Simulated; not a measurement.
# Mg3Au3Gd3, PBE: a self-consistent calculation at fixed positions

Program: an electronic-structure code (development build), plane waves with its own PAW datasets. The cell is strained, with displaced atoms. It was generated, and needn't be a real material.

## Input

Lengths are in Å, energies in eV and positions fractional. Keys for the starting density, mixing and convergence are left out.

```yaml
crystal:
  lattice:
    - [3.899862, 6.688762, -0.017125]
    - [-3.828338, 6.647468, -0.001953]
    - [-0.008279, -0.006011, 4.244735]
  atoms:
    - { symbol: Mg, position: [0.724974, 0.254635, 0.524411] }
    - { symbol: Mg, position: [0.236642, 0.987954, 0.469526] }
    - { symbol: Mg, position: [0.990865, 0.735334, 0.476212] }
    - { symbol: Au, position: [0.016289, 0.99259, 0.973963] }
    - { symbol: Au, position: [0.309396, 0.343856, 0.531443] }
    - { symbol: Au, position: [0.673688, 0.643688, 0.470217] }
    - { symbol: Gd, position: [0.430595, 0.562048, 0.975098] }
    - { symbol: Gd, position: [0.609433, 9.1e-05, 0.031071] }
    - { symbol: Gd, position: [0.990705, 0.426923, 0.986867] }
kpoints:
  mp_grid: { grid: [3, 3, 4], shift: [0.5, 0.5, 0.5] }
magnetization:
  spin_polarized: false
scf:
  occupations: { method: fermi_dirac }
  lower_state_search: "off"
hamiltonian:
  pseudopotentials: { kind: paw }
  xc: pbe
basis:
  ecutwfc: 420
```

## Result

- Free energy: -73200.7274 eV per cell, -8133.4142 eV per atom (its zero depends on the PAW datasets)
- Energy extrapolated to zero smearing: -73199.4006 eV per cell
- Valence electrons: 141
- k-points at the start of the run: 18
- Spin: not polarised

Electrons near each atom are the smooth valence density's integral over a sphere (radii in Å: Mg 1.40, Au 1.40, Gd 1.40). The spheres may overlap, only waves up to 11 Å⁻¹ are summed, and the values aren't ionic charges.

| Atom | Electrons |
|---|---|
| Mg 1 | 9.00 |
| Mg 2 | 8.94 |
| Mg 3 | 8.99 |
| Au 4 | 17.87 |
| Au 5 | 17.89 |
| Au 6 | 17.89 |
| Gd 7 | 15.83 |
| Gd 8 | 15.80 |
| Gd 9 | 15.84 |

Long-wave Fourier components of the smooth valence density, as its integral over the cell times exp(-iG·r), in electrons:

| h k l | d, Å | Re | Im |
|---|---|---|---|
| 1 0 0 | 6.718 | 0.60 | 2.22 |
| 1 1 0 | 6.668 | -0.72 | 1.61 |
| 0 1 0 | 6.655 | -8.03 | -0.35 |
| 0 0 1 | 4.245 | 0.93 | 1.66 |
| 2 1 0 | 3.871 | 10.8 | -9.89 |
| 1 -1 0 | 3.864 | 20.8 | 3.26 |
| 1 2 0 | 3.836 | 22.1 | 8.78 |
| 1 0 -1 | 3.596 | 4.62 | -0.08 |
| 1 1 -1 | 3.585 | 13.9 | -4.09 |
| 0 1 1 | 3.582 | 18.5 | -4.22 |
| 1 0 1 | 3.581 | 13.8 | 3.95 |
| 1 1 1 | 3.576 | 8.08 | 7.16 |
| 0 1 -1 | 3.576 | 6.06 | 3.92 |
| 2 0 0 | 3.359 | 9.79 | -8.28 |

This state isn't known to be the ground state.
